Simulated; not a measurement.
# Sb4Mn4Eu2, PBE: a self-consistent calculation at fixed positions

Program: an electronic-structure code (development build), plane waves with its own PAW datasets. The cell matches entry 1525185 of the Crystallography Open Database, at 1.022 times its volume per atom.

## Input

Lengths are in Å, energies in eV and positions fractional. Keys for the starting density, mixing and convergence are left out.

```yaml
crystal:
  lattice:
    - [4.60307294, 0.0, 0.0]
    - [-2.30153647, 3.98638204, 0.0]
    - [0.0, 0.0, 15.43087034]
  atoms:
    - { symbol: Sb, position: [0.3333, 0.6667, 0.13] }
    - { symbol: Sb, position: [0.3333, 0.6667, 0.63] }
    - { symbol: Sb, position: [0.6667, 0.3333, 0.37] }
    - { symbol: Sb, position: [0.6667, 0.3333, 0.87] }
    - { symbol: Mn, position: [0.3333, 0.6667, 0.31], spin: 4.5 }
    - { symbol: Mn, position: [0.3333, 0.6667, 0.81], spin: 4.5 }
    - { symbol: Mn, position: [0.6667, 0.3333, 0.19], spin: 4.5 }
    - { symbol: Mn, position: [0.6667, 0.3333, 0.69], spin: 4.5 }
    - { symbol: Eu, position: [0.0, 0.0, 0.0], spin: 7.0 }
    - { symbol: Eu, position: [0.0, 0.0, 0.5], spin: 7.0 }
kpoints:
  mp_grid: { grid: [5, 5, 2], shift: [0.0, 0.0, 0.0] }
magnetization:
  spin_polarized: true
scf:
  occupations: { method: fermi_dirac, width: 0.0841 }
hamiltonian:
  pseudopotentials: { kind: paw }
  xc: pbe
basis:
  ecutwfc: 420
```

## Result

- Free energy: -59069.3421 eV per cell, -5906.9342 eV per atom (its zero depends on the PAW datasets)
- Energy extrapolated to zero smearing: -59069.2706 eV per cell
- Valence electrons: 154
- k-points at the start of the run: 26 (the crystal's symmetry wasn't imposed)
- Spin: collinear
- Total spin moment of the cell: about 0.0 μB

Electrons near each atom are the smooth valence density's integral over a sphere (radii in Å: Sb 1.40, Mn 1.40, Eu 1.40). The spheres may overlap, only waves up to 11 Å⁻¹ are summed, and the values aren't ionic charges. The spin moments are the program's own, from other spheres that don't overlap.

| Atom | Electrons | Spin moment, μB |
|---|---|---|
| Sb 1 | 13.24 | 0.01 |
| Sb 2 | 13.24 | -0.01 |
| Sb 3 | 13.24 | -0.01 |
| Sb 4 | 13.24 | 0.01 |
| Mn 5 | 13.95 | -4.02 |
| Mn 6 | 13.95 | 4.02 |
| Mn 7 | 13.95 | 4.02 |
| Mn 8 | 13.95 | -4.02 |
| Eu 9 | 14.73 | -6.78 |
| Eu 10 | 14.73 | 6.78 |

Long-wave Fourier components of the smooth valence density, as its integral over the cell times exp(-iG·r), in electrons:

| h k l | d, Å | Re | Im |
|---|---|---|---|
| 0 0 2 | 7.715 | -13.8 | 0.00 |
| 0 1 0 | 3.986 | -21.8 | 0.00 |
| 1 0 0 | 3.986 | -21.8 | 0.00 |
| 1 -1 0 | 3.986 | -21.8 | 0.00 |
| 0 0 4 | 3.858 | -16.1 | 0.00 |
| 0 1 2 | 3.542 | 47.9 | 0.00 |
| 0 1 -2 | 3.542 | 31.5 | 0.00 |
| 1 0 2 | 3.542 | 31.5 | 0.00 |
| 1 0 -2 | 3.542 | 47.9 | 0.00 |
| 1 -1 2 | 3.542 | 47.9 | 0.00 |
| 1 -1 -2 | 3.542 | 31.5 | 0.00 |
| 0 1 4 | 2.772 | 63.6 | 0.00 |
| 0 1 -4 | 2.772 | 3.00 | 0.00 |
| 1 0 4 | 2.772 | 3.00 | 0.00 |

This state isn't known to be the ground state.
